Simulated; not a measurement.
# SnLiMgPd, PBE0: a self-consistent calculation at fixed positions

Program: an electronic-structure code (development build), plane waves with its own PAW datasets. The cell is strained, with displaced atoms. It was generated, and needn't be a real material.

## Input

Lengths are in Å, energies in eV and positions fractional. Keys for the starting density, mixing and convergence are left out.

```yaml
crystal:
  lattice:
    - [0.053282, 3.205539, 3.185115]
    - [3.28913, -0.020474, 3.258872]
    - [3.268894, 3.259059, -0.000238]
  atoms:
    - { symbol: Sn, position: [0.983179, 0.98669, 0.02249], spin: 0.0 }
    - { symbol: Li, position: [0.702395, 0.783476, 0.774164], spin: 0.0 }
    - { symbol: Mg, position: [0.510448, 0.505546, 0.483053], spin: 0.0 }
    - { symbol: Pd, position: [0.206648, 0.321246, 0.252816], spin: 1.0 }
kpoints:
  mp_grid: { grid: [3, 3, 3], shift: [0, 0, 0] }
magnetization:
  spin_polarized: true
scf:
  occupations: { method: fermi_dirac, width: 0.0373 }
hamiltonian:
  pseudopotentials: { kind: paw }
  xc: pbe0
basis:
  ecutwfc: 420
```

## Result

The hybrid ran on the mesh above. Its free energy and density were then corrected to a 5×5×5 mesh, by adding the change that a PBE run showed between the two meshes.

- Free energy: -15133.6865 eV per cell, -3783.4216 eV per atom (its zero depends on the PAW datasets)
- Valence electrons: 45
- k-points at the start of the run: 14
- Spin: collinear
- Total spin moment of the cell: about 0.2 μB

Electrons near each atom are the smooth valence density's integral over a sphere (radii in Å: Sn 1.40, Li 1.40, Mg 1.40, Pd 1.40). The spheres may overlap, only waves up to 11 Å⁻¹ are summed, and the values aren't ionic charges. The spin moments are the program's own, from other spheres that don't overlap.

| Atom | Electrons | Spin moment, μB |
|---|---|---|
| Sn 1 | 12.37 | 0.05 |
| Li 2 | 2.88 | 0.01 |
| Mg 3 | 9.02 | 0.01 |
| Pd 4 | 17.48 | 0.03 |

Long-wave Fourier components of the smooth valence density, as the integral over the cell of the density times exp(-iG·r), in electrons:

| h k l | d, Å | Re | Im |
|---|---|---|---|
| 0 1 0 | 3.784 | -3.61 | -9.17 |
| 0 0 1 | 3.752 | 1.93 | -13.7 |
| 1 1 1 | 3.752 | 4.38 | 11.6 |
| 1 0 0 | 3.670 | 4.80 | -9.42 |
| 0 1 1 | 3.252 | 3.10 | 6.33 |
| 1 0 1 | 3.242 | 2.09 | -3.44 |
| 1 1 0 | 3.221 | 1.67 | 2.87 |
| 1 2 1 | 2.315 | 21.1 | -5.16 |
| 0 1 -1 | 2.312 | 22.0 | -3.34 |
| 1 1 2 | 2.308 | 22.7 | -2.09 |
| 1 -1 0 | 2.284 | 20.3 | 6.54 |
| 1 0 -1 | 2.263 | 21.7 | 3.61 |
| 2 1 1 | 2.259 | 22.3 | 1.62 |
| 1 2 2 | 1.972 | -4.41 | -4.82 |

This state isn't known to be the ground state. The atoms' spin moments are those before the correction to the finer mesh.
